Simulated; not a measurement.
# PClBa2, HSE06 with spin-orbit coupling: a self-consistent calculation at fixed positions

Program: an electronic-structure code (development build), plane waves with its own PAW datasets. The cell matches entry 1541841 of the Crystallography Open Database, at 1.050 times its volume per atom.

## Input

Lengths are in Å, energies in eV and positions fractional. Keys for the starting density, mixing and convergence are left out.

```yaml
crystal:
  lattice:
    - [2.353316, 4.07606, 0.0]
    - [-2.353316, 4.07606, 0.0]
    - [-2.353316, 1.358683, 7.693632]
  atoms:
    - { symbol: P, position: [0.5, 0.0, 0.5] }
    - { symbol: Cl, position: [0.0, 0.0, 0.0] }
    - { symbol: Ba, position: [0.245, 0.51, 0.735] }
    - { symbol: Ba, position: [0.755, 0.49, 0.265] }
kpoints:
  mp_grid: { grid: [3, 3, 1], shift: [0, 0, 0] }
magnetization:
  noncollinear: true
  spin_orbit: true
scf:
  occupations: { method: fermi_dirac, width: 0.1398 }
hamiltonian:
  pseudopotentials: { kind: paw_fr }
  xc: hse06
basis:
  ecutwfc: 420
```

## Result

The hybrid ran on the mesh above. Its free energy and density were then corrected to a 5×5×3 mesh, by adding the change that a PBE run showed between the two meshes.

- Free energy: -13748.7965 eV per cell, -3437.1991 eV per atom (its zero depends on the PAW datasets)
- Valence electrons: 32
- k-points at the start of the run: 4
- Spin: spinor wavefunctions, with every site's spin moment under 0.01 μB

Electrons near each atom are the smooth valence density's integral over a sphere (radii in Å: P 1.39, Cl 1.28, Ba 1.40). The spheres may overlap, only waves up to 11 Å⁻¹ are summed, and the values aren't ionic charges.

| Atom | Electrons |
|---|---|
| P 1 | 4.37 |
| Cl 2 | 6.23 |
| Ba 3 | 7.33 |
| Ba 4 | 7.33 |

Long-wave Fourier components of the smooth valence density, as its integral over the cell times exp(-iG·r), in electrons:

| h k l | d, Å | Re | Im |
|---|---|---|---|
| 0 0 1 | 7.694 | 0.08 | 0.00 |
| 0 1 1 | 4.014 | 2.11 | 0.00 |
| 1 0 0 | 4.014 | 2.12 | 0.00 |
| 1 1 0 | 4.014 | 2.12 | 0.00 |
| 0 0 2 | 3.847 | -2.18 | 0.00 |
| 0 1 0 | 3.843 | -2.25 | 0.00 |
| 1 0 -1 | 3.843 | -2.25 | 0.00 |
| 1 1 1 | 3.843 | -2.25 | 0.00 |
| 0 1 2 | 3.329 | 14.5 | 0.00 |
| 1 0 1 | 3.329 | 14.5 | 0.00 |
| 1 1 -1 | 3.329 | 14.5 | 0.00 |
| 0 1 -1 | 3.055 | 2.84 | 0.00 |
| 1 0 -2 | 3.055 | 2.84 | 0.00 |
| 1 1 2 | 3.055 | 2.84 | 0.00 |

This state isn't known to be the ground state.
